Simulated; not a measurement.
# Cr8Sc4, r2SCAN: a self-consistent calculation at fixed positions

Program: an electronic-structure code (development build), plane waves with its own PAW datasets. The cell is a known structure type with other elements put in, then strained and with its atoms displaced. It was generated, and needn't be a real material.

## Input

Lengths are in Å, energies in eV and positions fractional. Keys for the starting density, mixing and convergence are left out.

```yaml
crystal:
  lattice:
    - [5.052981, 0.036406, 0.028415]
    - [-2.494961, 4.408679, 0.015054]
    - [0.046514, 0.05531, 8.344128]
  atoms:
    - { symbol: Cr, position: [0.837408, 0.661668, 0.233437] }
    - { symbol: Cr, position: [0.144459, 0.792979, 0.748894] }
    - { symbol: Cr, position: [0.334706, 0.167008, 0.24376] }
    - { symbol: Cr, position: [0.13092, 0.310334, 0.763269] }
    - { symbol: Cr, position: [0.818636, 0.16311, 0.248439] }
    - { symbol: Cr, position: [0.678168, 0.866762, 0.743425] }
    - { symbol: Sc, position: [0.321308, 0.654974, 0.047426] }
    - { symbol: Sc, position: [0.672882, 0.331473, 0.567901] }
    - { symbol: Sc, position: [0.278313, 0.635082, 0.437822] }
    - { symbol: Sc, position: [0.693416, 0.347307, 0.946519] }
    - { symbol: Cr, position: [0.021043, 0.008625, 0.999848] }
    - { symbol: Cr, position: [0.991247, 0.003015, 0.502953] }
kpoints:
  mp_grid: { grid: [4, 4, 2], shift: [0.5, 0.0, 0.5] }
magnetization:
  spin_polarized: false
scf:
  occupations: { method: fermi_dirac }
  lower_state_search: "off"
hamiltonian:
  pseudopotentials: { kind: paw }
  xc: r2scan
basis:
  ecutwfc: 500
```

## Result

- Free energy: -35618.7263 eV per cell, -2968.2272 eV per atom (its zero depends on the PAW datasets)
- Energy extrapolated to zero smearing: -35618.4513 eV per cell
- Valence electrons: 156
- k-points at the start of the run: 16
- Spin: not polarised

Electrons near each atom are the smooth valence density's integral over a sphere (radii in Å: Cr 1.40, Sc 1.40). The spheres may overlap, only waves up to 11 Å⁻¹ are summed, and the values aren't ionic charges.

| Atom | Electrons |
|---|---|
| Cr 1 | 13.59 |
| Cr 2 | 13.63 |
| Cr 3 | 13.58 |
| Cr 4 | 13.77 |
| Cr 5 | 13.60 |
| Cr 6 | 13.66 |
| Sc 7 | 9.67 |
| Sc 8 | 9.63 |
| Sc 9 | 9.61 |
| Sc 10 | 9.71 |
| Cr 11 | 13.70 |
| Cr 12 | 13.55 |

Long-wave Fourier components of the smooth valence density, as its integral over the cell times exp(-iG·r), in electrons:

| h k l | d, Å | Re | Im |
|---|---|---|---|
| 0 0 1 | 8.343 | 3.16 | 0.97 |
| 0 1 0 | 4.426 | 16.2 | -2.90 |
| 1 0 0 | 4.415 | 26.0 | 1.81 |
| 1 -1 0 | 4.361 | 11.2 | 0.90 |
| 0 0 2 | 4.172 | -20.6 | -2.96 |
| 0 1 1 | 3.932 | -10.4 | 0.99 |
| 1 0 1 | 3.929 | 6.32 | 2.69 |
| 0 1 -1 | 3.889 | 7.92 | -1.48 |
| 1 0 -1 | 3.877 | -6.45 | -5.42 |
| 1 -1 1 | 3.870 | -11.0 | -3.73 |
| 1 -1 -1 | 3.860 | 13.6 | 0.10 |
| 1 0 2 | 3.057 | 4.65 | -2.22 |
| 0 1 2 | 3.056 | -0.40 | -1.54 |
| 1 -1 2 | 3.019 | -1.30 | -2.19 |

This state isn't known to be the ground state.
